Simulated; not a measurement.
# Dy2Te2, PBE: a self-consistent calculation at fixed positions

Program: an electronic-structure code (development build), plane waves with its own PAW datasets. The cell is a known structure type with other elements put in, then strained and with its atoms displaced. It was generated, and needn't be a real material.

## Input

Lengths are in Å, energies in eV and positions fractional. Keys for the starting density, mixing and convergence are left out.

```yaml
crystal:
  lattice:
    - [4.264619, -0.042967, -0.111338]
    - [2.192465, -6.004791, -0.179539]
    - [0.131487, -0.104489, -5.184279]
  atoms:
    - { symbol: Dy, position: [0.14866, 0.805446, 0.716185] }
    - { symbol: Dy, position: [0.922771, 0.248757, 0.24434] }
    - { symbol: Te, position: [0.37534, 0.209603, 0.770105] }
    - { symbol: Te, position: [0.618619, 0.788889, 0.269871] }
kpoints:
  mp_grid: { grid: [5, 3, 4], shift: [0.5, 0.5, 0.5] }
magnetization:
  spin_polarized: false
scf:
  occupations: { method: fermi_dirac }
  lower_state_search: "off"
hamiltonian:
  pseudopotentials: { kind: paw }
  xc: pbe
basis:
  ecutwfc: 420
```

## Result

- Free energy: -35168.7898 eV per cell, -8792.1974 eV per atom (its zero depends on the PAW datasets)
- Energy extrapolated to zero smearing: -35167.9826 eV per cell
- Valence electrons: 72
- k-points at the start of the run: 30
- Spin: not polarised

Electrons near each atom are the smooth valence density's integral over a sphere (radii in Å: Dy 1.40, Te 1.40). The spheres may overlap, only waves up to 11 Å⁻¹ are summed, and the values aren't ionic charges.

| Atom | Electrons |
|---|---|
| Dy 1 | 17.87 |
| Dy 2 | 17.85 |
| Te 3 | 14.21 |
| Te 4 | 14.20 |

Long-wave Fourier components of the smooth valence density, as its integral over the cell times exp(-iG·r), in electrons:

| h k l | d, Å | Re | Im |
|---|---|---|---|
| 0 1 0 | 5.979 | 12.9 | -1.00 |
| 0 0 1 | 5.176 | -2.94 | -0.36 |
| 1 1 0 | 4.037 | 1.68 | -9.53 |
| 0 1 1 | 3.993 | -7.37 | -1.37 |
| 1 0 0 | 3.990 | 5.40 | -5.42 |
| 0 1 -1 | 3.838 | 5.25 | -11.2 |
| 1 1 1 | 3.283 | -28.9 | 6.12 |
| 1 0 1 | 3.213 | 29.2 | -3.02 |
| 1 0 -1 | 3.109 | -30.8 | 4.43 |
| 1 1 -1 | 3.092 | 22.7 | -5.65 |
| 0 2 0 | 2.989 | -38.9 | 7.79 |
| 1 2 0 | 2.938 | -4.61 | 6.64 |
| 1 -1 0 | 2.884 | -3.55 | 0.79 |
| 0 2 1 | 2.635 | 1.84 | 0.38 |

This state isn't known to be the ground state.
